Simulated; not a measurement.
# Sb2Sn4, PBEsol: a self-consistent calculation at fixed positions

Program: an electronic-structure code (development build), plane waves with its own PAW datasets. The cell is a known structure type with other elements put in, at an estimated volume. It was generated, and needn't be a real material.

## Input

Lengths are in Å, energies in eV and positions fractional. Keys for the starting density, mixing and convergence are left out.

```yaml
crystal:
  lattice:
    - [0.0, 4.646818, 0.0]
    - [4.646818, 0.0, 0.0]
    - [2.323409, 2.323409, -8.119546]
  atoms:
    - { symbol: Sb, position: [0.1322, 0.1322, 0.7356] }
    - { symbol: Sn, position: [0.658, 0.658, 0.684] }
    - { symbol: Sn, position: [0.3238, 0.3238, 0.3524] }
    - { symbol: Sn, position: [0.5, 0.0, 0.0] }
    - { symbol: Sn, position: [0.0, 0.5, 0.0] }
    - { symbol: Sb, position: [0.8549, 0.8549, 0.2902] }
kpoints:
  mp_grid: { grid: [4, 4, 3], shift: [0.5, 0.5, 0.5] }
magnetization:
  spin_polarized: false
scf:
  occupations: { method: cold, width: 0.0293 }
  lower_state_search: "off"
hamiltonian:
  pseudopotentials: { kind: paw }
  xc: pbesol
basis:
  ecutwfc: 420
```

## Result

- Free energy: -36614.6630 eV per cell, -6102.4438 eV per atom (its zero depends on the PAW datasets)
- Energy extrapolated to zero smearing: -36614.6635 eV per cell
- Valence electrons: 86
- k-points at the start of the run: 16
- Spin: not polarised

Electrons near each atom are the smooth valence density's integral over a sphere (radii in Å: Sb 1.40, Sn 1.40). The spheres may overlap, only waves up to 11 Å⁻¹ are summed, and the values aren't ionic charges.

| Atom | Electrons |
|---|---|
| Sb 1 | 13.06 |
| Sn 2 | 12.07 |
| Sn 3 | 12.05 |
| Sn 4 | 12.14 |
| Sn 5 | 12.14 |
| Sb 6 | 13.00 |

Long-wave Fourier components of the smooth valence density, as its integral over the cell times exp(-iG·r), in electrons:

| h k l | d, Å | Re | Im |
|---|---|---|---|
| 0 0 1 | 8.120 | 8.06 | 1.84 |
| 0 1 0 | 4.468 | 4.26 | 0.01 |
| 0 1 1 | 4.468 | 4.26 | -0.01 |
| 1 0 0 | 4.468 | 4.26 | 0.01 |
| 1 0 1 | 4.468 | 4.26 | -0.01 |
| 0 0 2 | 4.060 | -9.72 | 5.56 |
| 0 1 2 | 3.526 | 0.94 | -1.03 |
| 0 1 -1 | 3.526 | 0.94 | 1.03 |
| 1 0 2 | 3.526 | 0.94 | -1.03 |
| 1 0 -1 | 3.526 | 0.94 | 1.03 |
| 1 1 1 | 3.286 | 19.0 | 0.00 |
| 1 -1 0 | 3.286 | 19.0 | 0.00 |
| 1 1 0 | 3.046 | -27.7 | -1.21 |
| 1 1 2 | 3.046 | -27.6 | 1.21 |

This state isn't known to be the ground state.
